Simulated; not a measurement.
# TaSe2Pb, a composed functional: a self-consistent calculation at fixed positions

Program: an electronic-structure code (development build), plane waves with its own PAW datasets. The cell is strained, with displaced atoms. It was generated, and needn't be a real material.

## Input

Lengths are in Å, energies in eV and positions fractional. Keys for the starting density, mixing and convergence are left out.

```yaml
crystal:
  lattice:
    - [3.370247, 0.132182, -0.065382]
    - [-1.57065, 2.915841, 0.004424]
    - [-0.177709, -0.088714, 9.328827]
  atoms:
    - { symbol: Ta, position: [0.357729, 0.685807, 0.497026] }
    - { symbol: Se, position: [0.974324, 0.945932, 0.306988] }
    - { symbol: Se, position: [0.011687, 0.041551, 0.675373] }
    - { symbol: Pb, position: [0.081929, 0.050639, 0.00026] }
kpoints:
  mp_grid: { grid: [6, 6, 2], shift: [0.0, 0.0, 0.5] }
magnetization:
  spin_polarized: false
scf:
  occupations: { method: methfessel_paxton, width: 0.071 }
  lower_state_search: "off"
hamiltonian:
  pseudopotentials: { kind: paw }
  xc: { exchange: r2scan, correlation: pbesol }
basis:
  ecutwfc: 500
```

## Result

- Free energy: -32862.9202 eV per cell, -8215.7300 eV per atom (its zero depends on the PAW datasets)
- Energy extrapolated to zero smearing: -32862.9200 eV per cell
- Valence electrons: 59
- k-points at the start of the run: 36
- Spin: not polarised

Electrons near each atom are the smooth valence density's integral over a sphere (radii in Å: Ta 1.40, Se 1.40, Pb 1.40). The spheres may overlap, only waves up to 11 Å⁻¹ are summed, and the values aren't ionic charges.

| Atom | Electrons |
|---|---|
| Ta 1 | 11.22 |
| Se 2 | 15.27 |
| Se 3 | 15.32 |
| Pb 4 | 11.93 |

Long-wave Fourier components of the smooth valence density, as the integral over the cell of the density times exp(-iG·r), in electrons:

| h k l | d, Å | Re | Im |
|---|---|---|---|
| 0 0 1 | 9.323 | -11.3 | -0.93 |
| 0 0 2 | 4.661 | 1.81 | -1.68 |
| 0 0 3 | 3.107 | 21.9 | 3.11 |
| 1 0 0 | 3.028 | 24.2 | -7.89 |
| 0 1 0 | 2.975 | 25.2 | 4.48 |
| 1 0 -1 | 2.916 | -0.51 | 1.43 |
| 0 1 -1 | 2.848 | -4.81 | -7.65 |
| 1 0 1 | 2.845 | 3.76 | 0.75 |
| 1 -1 0 | 2.834 | 24.6 | 4.10 |
| 0 1 1 | 2.820 | 6.73 | -7.92 |
| 1 -1 -1 | 2.730 | 4.58 | -6.20 |
| 1 -1 1 | 2.694 | -2.09 | -6.91 |
| 1 0 -2 | 2.590 | -9.54 | -6.35 |
| 0 1 -2 | 2.527 | -4.30 | 3.50 |

This state isn't known to be the ground state.
